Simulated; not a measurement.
# Li3GdBi2, PBE: a self-consistent calculation at fixed positions

Program: an electronic-structure code (development build), plane waves with its own PAW datasets. The cell is strained, with displaced atoms. It was generated, and needn't be a real material.

## Input

Lengths are in Å, energies in eV and positions fractional. Keys for the starting density, mixing and convergence are left out.

```yaml
crystal:
  lattice:
    - [4.603308, 0.022093, -0.006304]
    - [-2.282521, 4.071644, -0.02489]
    - [-0.010002, -0.051373, 7.482266]
  atoms:
    - { symbol: Li, position: [0.347005, 0.625162, 0.64126] }
    - { symbol: Li, position: [0.77839, 0.453563, 0.358978] }
    - { symbol: Li, position: [0.00925, 0.022418, 0.472493] }
    - { symbol: Gd, position: [0.058084, 0.005274, 0.007376] }
    - { symbol: Bi, position: [0.313087, 0.648921, 0.198944] }
    - { symbol: Bi, position: [0.69083, 0.247523, 0.765638] }
kpoints:
  mp_grid: { grid: [5, 5, 3], shift: [0.5, 0.5, 0.0] }
magnetization:
  spin_polarized: false
scf:
  occupations: { method: fermi_dirac }
  lower_state_search: "off"
hamiltonian:
  pseudopotentials: { kind: paw }
  xc: pbe
basis:
  ecutwfc: 420
```

## Result

- Free energy: -34735.3523 eV per cell, -5789.2254 eV per atom (its zero depends on the PAW datasets)
- Energy extrapolated to zero smearing: -34734.9152 eV per cell
- Valence electrons: 57
- k-points at the start of the run: 38
- Spin: not polarised

Electrons near each atom are the smooth valence density's integral over a sphere (radii in Å: Li 1.40, Gd 1.40, Bi 1.40). The spheres may overlap, only waves up to 11 Å⁻¹ are summed, and the values aren't ionic charges.

| Atom | Electrons |
|---|---|
| Li 1 | 2.67 |
| Li 2 | 2.77 |
| Li 3 | 2.50 |
| Gd 4 | 15.91 |
| Bi 5 | 13.07 |
| Bi 6 | 13.00 |

Long-wave Fourier components of the smooth valence density, as its integral over the cell times exp(-iG·r), in electrons:

| h k l | d, Å | Re | Im |
|---|---|---|---|
| 0 0 1 | 7.482 | 15.7 | -0.57 |
| 0 1 0 | 4.082 | 5.49 | -1.87 |
| 1 0 0 | 4.026 | 5.61 | -4.31 |
| 1 -1 0 | 3.994 | -2.00 | 1.42 |
| 0 0 2 | 3.741 | -4.10 | -4.42 |
| 0 1 -1 | 3.604 | -4.56 | -4.16 |
| 0 1 1 | 3.563 | 25.3 | 5.74 |
| 1 0 -1 | 3.559 | 22.5 | -4.23 |
| 1 0 1 | 3.532 | -5.99 | -8.21 |
| 1 -1 1 | 3.530 | 15.4 | -6.53 |
| 1 -1 -1 | 3.517 | 0.06 | 2.59 |
| 0 1 -2 | 2.777 | 8.65 | -0.15 |
| 1 0 -2 | 2.753 | 24.2 | -6.99 |
| 0 1 2 | 2.739 | 21.7 | 3.42 |

This state isn't known to be the ground state.
